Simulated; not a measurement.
# CaAl2Ge2, r2SCAN with spin-orbit coupling: a self-consistent calculation at fixed positions

Program: an electronic-structure code (development build), plane waves with its own PAW datasets. The cell is strained, with displaced atoms. It was generated, and needn't be a real material.

## Input

Lengths are in Å, energies in eV and positions fractional. Keys for the starting density, mixing and convergence are left out.

```yaml
crystal:
  lattice:
    - [4.106582, -0.004008, 0.004731]
    - [-2.056762, 3.647989, -0.009264]
    - [0.00813, -0.01369, 7.216024]
  atoms:
    - { symbol: Ca, position: [0.98216, 2.9e-05, 0.997422] }
    - { symbol: Al, position: [0.411386, 0.688772, 0.665718] }
    - { symbol: Al, position: [0.676894, 0.320526, 0.320919] }
    - { symbol: Ge, position: [0.348157, 0.706328, 0.285289] }
    - { symbol: Ge, position: [0.624067, 0.368582, 0.731661] }
kpoints:
  mp_grid: { grid: [5, 5, 3], shift: [0.5, 0.5, 0.5] }
magnetization:
  noncollinear: true
  spin_orbit: true
scf:
  occupations: { method: fermi_dirac }
hamiltonian:
  pseudopotentials: { kind: paw_fr }
  xc: r2scan
basis:
  ecutwfc: 500
```

## Result

- Free energy: -11501.8962 eV per cell, -2300.3792 eV per atom (its zero depends on the PAW datasets)
- Energy extrapolated to zero smearing: -11501.8869 eV per cell
- Valence electrons: 44
- k-points at the start of the run: 38
- Spin: spinor wavefunctions, with every site's spin moment under 0.01 μB

Electrons near each atom are the smooth valence density's integral over a sphere (radii in Å: Ca 1.40, Al 1.40, Ge 1.40). The spheres may overlap, only waves up to 11 Å⁻¹ are summed, and the values aren't ionic charges.

| Atom | Electrons |
|---|---|
| Ca 1 | 8.46 |
| Al 2 | 2.42 |
| Al 3 | 2.17 |
| Ge 4 | 13.31 |
| Ge 5 | 13.38 |

Long-wave Fourier components of the smooth valence density, as its integral over the cell times exp(-iG·r), in electrons:

| h k l | d, Å | Re | Im |
|---|---|---|---|
| 0 0 1 | 7.216 | 2.27 | 0.31 |
| 0 1 0 | 3.646 | -4.60 | 2.50 |
| 0 0 2 | 3.608 | -14.8 | 2.28 |
| 1 -1 0 | 3.581 | -1.40 | -1.54 |
| 1 0 0 | 3.575 | -8.63 | -0.18 |
| 0 1 -1 | 3.259 | -8.45 | 2.73 |
| 0 1 1 | 3.249 | 23.6 | -5.45 |
| 1 -1 1 | 3.213 | 24.3 | 6.31 |
| 1 0 1 | 3.204 | -6.04 | 0.07 |
| 1 0 -1 | 3.203 | 22.7 | 3.16 |
| 1 -1 -1 | 3.203 | -9.34 | -6.28 |
| 0 1 -2 | 2.569 | 17.8 | -1.86 |
| 0 1 2 | 2.560 | 8.03 | -0.83 |
| 1 -1 2 | 2.547 | 5.39 | 0.64 |

This state isn't known to be the ground state.
